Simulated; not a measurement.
# EuSe, a composed functional: a self-consistent calculation at fixed positions

Program: an electronic-structure code (development build), plane waves with its own PAW datasets. The cell is a crystal's, with a point defect. It was generated, and needn't be a real material.

## Input

Lengths are in Å, energies in eV and positions fractional. Keys for the starting density, mixing and convergence are left out.

```yaml
crystal:
  lattice:
    - [0.006567, 3.184761, 3.014051]
    - [3.1457, 0.041154, 2.979465]
    - [3.185248, 3.189723, 0.001605]
  atoms:
    - { symbol: Eu, position: [0.001104, 0.995502, 0.988183] }
    - { symbol: Se, position: [0.499614, 0.495914, 0.528966] }
kpoints:
  mp_grid: { grid: [5, 5, 5], shift: [0.5, 0.5, 0.5] }
magnetization:
  spin_polarized: false
scf:
  occupations: { method: fermi_dirac }
  lower_state_search: "off"
hamiltonian:
  pseudopotentials: { kind: paw }
  xc:
    exchange: { pbe: { weight: 1.0, kappa: 1.265, mu: 0.1492 } }
    correlation: pbe
basis:
  ecutwfc: 420
```

## Result

- Free energy: -14118.7160 eV per cell, -7059.3580 eV per atom (its zero depends on the PAW datasets)
- Energy extrapolated to zero smearing: -14118.2688 eV per cell
- Valence electrons: 33
- k-points at the start of the run: 63
- Spin: not polarised

Electrons near each atom are the smooth valence density's integral over a sphere (radii in Å: Eu 1.40, Se 1.40). The spheres may overlap, only waves up to 11 Å⁻¹ are summed, and the values aren't ionic charges.

| Atom | Electrons |
|---|---|
| Eu 1 | 14.71 |
| Se 2 | 15.06 |

Long-wave Fourier components of the smooth valence density, as its integral over the cell times exp(-iG·r), in electrons:

| h k l | d, Å | Re | Im |
|---|---|---|---|
| 1 1 1 | 3.603 | -0.93 | 2.94 |
| 0 0 1 | 3.601 | -0.85 | 3.04 |
| 1 0 0 | 3.596 | -1.03 | -0.11 |
| 0 1 0 | 3.541 | -1.04 | 0.00 |
| 1 0 1 | 3.166 | 21.2 | -1.34 |
| 0 1 1 | 3.162 | 21.2 | -0.72 |
| 1 1 0 | 2.996 | 20.5 | 0.51 |
| 1 1 2 | 2.254 | 15.2 | -1.66 |
| 1 -1 0 | 2.221 | 15.6 | -0.45 |
| 2 1 1 | 2.189 | 15.2 | -0.67 |
| 1 0 -1 | 2.187 | 15.1 | 0.99 |
| 0 1 -1 | 2.163 | 14.9 | 1.41 |
| 1 2 1 | 2.163 | 15.0 | -0.24 |
| 2 1 2 | 1.911 | -1.47 | 3.31 |

This state isn't known to be the ground state.
